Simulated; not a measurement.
# Cd2Au2S4Cs2, PBE: a self-consistent calculation at fixed positions

Program: an electronic-structure code (development build), plane waves with its own PAW datasets. The cell is strained, with displaced atoms. It was generated, and needn't be a real material.

## Input

Lengths are in Å, energies in eV and positions fractional. Keys for the starting density, mixing and convergence are left out.

```yaml
crystal:
  lattice:
    - [7.046954, -0.003497, 0.116683]
    - [3.52721, -7.172429, -0.176732]
    - [-0.106999, -0.201938, -5.966938]
  atoms:
    - { symbol: Cd, position: [0.792868, 0.95702, 0.500707] }
    - { symbol: Cd, position: [0.224562, 0.015257, 0.456476] }
    - { symbol: Au, position: [0.56527, 0.95493, 0.994157] }
    - { symbol: Au, position: [0.009135, 0.95571, 0.980808] }
    - { symbol: S, position: [0.582315, 0.801896, 0.678272] }
    - { symbol: S, position: [0.857738, 0.261608, 0.679035] }
    - { symbol: S, position: [0.424617, 0.218028, 0.319942] }
    - { symbol: S, position: [0.165635, 0.751264, 0.318903] }
    - { symbol: Cs, position: [0.279839, 0.50129, 0.780284] }
    - { symbol: Cs, position: [0.812293, 0.486948, 0.185734] }
kpoints:
  mp_grid: { grid: [3, 3, 3], shift: [0.5, 0.0, 0.0] }
magnetization:
  spin_polarized: false
scf:
  occupations: { method: fermi_dirac }
  lower_state_search: "off"
hamiltonian:
  pseudopotentials: { kind: paw }
  xc: pbe
basis:
  ecutwfc: 420
```

## Result

- Free energy: -57762.6885 eV per cell, -5776.2688 eV per atom (its zero depends on the PAW datasets)
- Energy extrapolated to zero smearing: -57762.6883 eV per cell
- Valence electrons: 120
- k-points at the start of the run: 14
- Spin: not polarised

Electrons near each atom are the smooth valence density's integral over a sphere (radii in Å: Cd 1.40, Au 1.40, S 1.32, Cs 1.40). The spheres may overlap, only waves up to 11 Å⁻¹ are summed, and the values aren't ionic charges.

| Atom | Electrons |
|---|---|
| Cd 1 | 18.63 |
| Cd 2 | 18.67 |
| Au 3 | 17.80 |
| Au 4 | 17.71 |
| S 5 | 5.40 |
| S 6 | 5.12 |
| S 7 | 5.17 |
| S 8 | 5.29 |
| Cs 9 | 6.69 |
| Cs 10 | 6.69 |

Long-wave Fourier components of the smooth valence density, as its integral over the cell times exp(-iG·r), in electrons:

| h k l | d, Å | Re | Im |
|---|---|---|---|
| 0 1 0 | 7.159 | 57.4 | 11.9 |
| 1 1 0 | 6.327 | 1.25 | 5.72 |
| 1 0 0 | 6.313 | 7.10 | 4.75 |
| 0 0 1 | 5.955 | -6.37 | -1.69 |
| 0 1 1 | 4.736 | -7.80 | 3.29 |
| 1 0 -1 | 4.468 | 1.03 | 7.45 |
| 0 1 -1 | 4.435 | -5.15 | 7.67 |
| 1 1 -1 | 4.340 | 2.25 | 1.28 |
| 1 1 1 | 4.333 | -6.53 | 6.10 |
| 1 0 1 | 4.207 | -8.90 | 4.20 |
| 1 2 0 | 3.956 | -6.88 | 4.13 |
| 1 -1 0 | 3.946 | 8.56 | 3.34 |
| 0 2 0 | 3.579 | 45.3 | 21.0 |
| 2 1 0 | 3.522 | 15.0 | -9.87 |

This state isn't known to be the ground state.
